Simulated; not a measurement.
# SiNH5, PBE: a self-consistent calculation at fixed positions

Program: an electronic-structure code (development build), plane waves with its own PAW datasets. The system is an isolated atom, molecule or cluster in a periodic box.

## Input

Lengths are in Å, energies in eV and positions fractional. Keys for the starting density, mixing and convergence are left out.

```yaml
crystal:
  lattice:
    - [11.905829, 0.0, 0.0]
    - [0.0, 12.757061, 0.0]
    - [0.0, 0.0, 11.549949]
  atoms:
    - { symbol: Si, position: [0.481450383, 0.455310216, 0.52767537] }
    - { symbol: "N", position: [0.426033267, 0.587219741, 0.564951748] }
    - { symbol: H, position: [0.40841605, 0.372372762, 0.577030222] }
    - { symbol: H, position: [0.493571119, 0.446268869, 0.411290306] }
    - { symbol: H, position: [0.601003664, 0.447202484, 0.579514959] }
    - { symbol: H, position: [0.493273243, 0.627627238, 0.588709694] }
    - { symbol: H, position: [0.398996336, 0.61456266, 0.486266754] }
kpoints:
  mp_grid: { grid: [1, 1, 1], shift: [0.0, 0.0, 0.0] }
magnetization:
  spin_polarized: false
scf:
  occupations: { method: fermi_dirac, width: 0.0604 }
  lower_state_search: "off"
hamiltonian:
  pseudopotentials: { kind: paw }
  xc: pbe
basis:
  ecutwfc: 420
```

## Result

- Free energy: -1099.7774 eV per cell, -157.1111 eV per atom (its zero depends on the PAW datasets)
- Energy extrapolated to zero smearing: -1099.7774 eV per cell
- Valence electrons: 14
- k-points at the start of the run: 1
- Spin: not polarised

Electrons near each atom are the smooth valence density's integral over a sphere (radii in Å: Si 1.40, N 1.02, H 0.66). The spheres may overlap, only waves up to 11 Å⁻¹ are summed, and the values aren't ionic charges.

| Atom | Electrons |
|---|---|
| Si 1 | 4.22 |
| N 2 | 5.32 |
| H 3 | 0.73 |
| H 4 | 0.81 |
| H 5 | 0.69 |
| H 6 | 1.01 |
| H 7 | 0.95 |

Long-wave Fourier components of the smooth valence density, as its integral over the cell times exp(-iG·r), in electrons:

| h k l | d, Å | Re | Im |
|---|---|---|---|
| 0 1 0 | 12.757 | -11.7 | 1.49 |
| 1 0 0 | 11.906 | -12.3 | -3.28 |
| 0 0 1 | 11.550 | -12.4 | 3.51 |
| 1 1 0 | 8.704 | 11.6 | 1.27 |
| 1 -1 0 | 8.704 | 9.05 | 3.83 |
| 0 1 1 | 8.562 | 9.47 | -4.18 |
| 0 1 -1 | 8.562 | 11.2 | 1.45 |
| 1 0 1 | 8.290 | 11.8 | -0.03 |
| 1 0 -1 | 8.290 | 9.90 | 5.91 |
| 1 1 1 | 6.951 | -10.2 | 1.65 |
| 1 1 -1 | 6.951 | -10.3 | -3.89 |
| 1 -1 1 | 6.951 | -9.53 | -1.49 |
| 1 -1 -1 | 6.951 | -6.44 | -5.43 |
| 0 2 0 | 6.378 | 6.18 | -2.20 |

This state isn't known to be the ground state.
